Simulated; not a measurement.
# Bi2O4HoBrP, PBEsol: a self-consistent calculation at fixed positions

Program: an electronic-structure code (development build), plane waves with its own PAW datasets. The cell is a crystal's, with a point defect. It was generated, and needn't be a real material.

## Input

Lengths are in Å, energies in eV and positions fractional. Keys for the starting density, mixing and convergence are left out.

```yaml
crystal:
  lattice:
    - [3.93024, 0.001183, 0.000477]
    - [0.001183, 3.924808, -0.000598]
    - [0.001127, -0.001415, 9.288775]
  atoms:
    - { symbol: Bi, position: [0.564373, 0.5101, 0.726644] }
    - { symbol: Bi, position: [0.496899, 0.540445, 0.275477] }
    - { symbol: O, position: [0.526261, 0.001959, 0.838838] }
    - { symbol: O, position: [0.014716, 0.491425, 0.864614] }
    - { symbol: O, position: [0.505295, 0.008917, 0.164257] }
    - { symbol: O, position: [0.033277, 0.536889, 0.164084] }
    - { symbol: Ho, position: [0.002167, 0.010544, 0.995995] }
    - { symbol: Br, position: [0.029181, 0.980234, 0.502135] }
    - { symbol: P, position: [0.093031, 0.942226, 0.705886] }
kpoints:
  mp_grid: { grid: [5, 5, 2], shift: [0.0, 0.5, 0.5] }
magnetization:
  spin_polarized: false
scf:
  occupations: { method: fermi_dirac }
  lower_state_search: "off"
hamiltonian:
  pseudopotentials: { kind: paw }
  xc: pbesol
total_charge: -1
basis:
  ecutwfc: 420
```

## Result

- Free energy: -41395.0534 eV per cell, -4599.4504 eV per atom (its zero depends on the PAW datasets)
- Energy extrapolated to zero smearing: -41394.6798 eV per cell
- Valence electrons: 88
- k-points at the start of the run: 25
- Spin: not polarised

Electrons near each atom are the smooth valence density's integral over a sphere (radii in Å: Bi 1.40, O 0.95, Ho 1.40, Br 1.40, P 1.39). The spheres may overlap, only waves up to 11 Å⁻¹ are summed, and the values aren't ionic charges.

| Atom | Electrons |
|---|---|
| Bi 1 | 13.09 |
| Bi 2 | 12.94 |
| O 3 | 5.73 |
| O 4 | 5.71 |
| O 5 | 5.67 |
| O 6 | 5.67 |
| Ho 7 | 19.11 |
| Br 8 | 6.60 |
| P 9 | 5.55 |

Long-wave Fourier components of the smooth valence density, as its integral over the cell times exp(-iG·r), in electrons:

| h k l | d, Å | Re | Im |
|---|---|---|---|
| 0 0 1 | 9.289 | 21.0 | 4.29 |
| 0 0 2 | 4.644 | -10.2 | -0.11 |
| 1 0 0 | 3.930 | 3.28 | 0.70 |
| 0 1 0 | 3.925 | 3.11 | 4.10 |
| 1 0 1 | 3.620 | 10.9 | 2.86 |
| 1 0 -1 | 3.619 | 18.0 | -2.83 |
| 0 1 -1 | 3.616 | 11.3 | -4.63 |
| 0 1 1 | 3.615 | 15.0 | 0.72 |
| 0 0 3 | 3.096 | 2.20 | 2.24 |
| 1 0 2 | 3.001 | 30.2 | -2.64 |
| 1 0 -2 | 3.000 | 31.4 | -2.55 |
| 0 1 -2 | 2.998 | 27.2 | -2.80 |
| 0 1 2 | 2.997 | 29.1 | -4.65 |
| 1 1 0 | 2.778 | 13.6 | -3.27 |

This state isn't known to be the ground state.
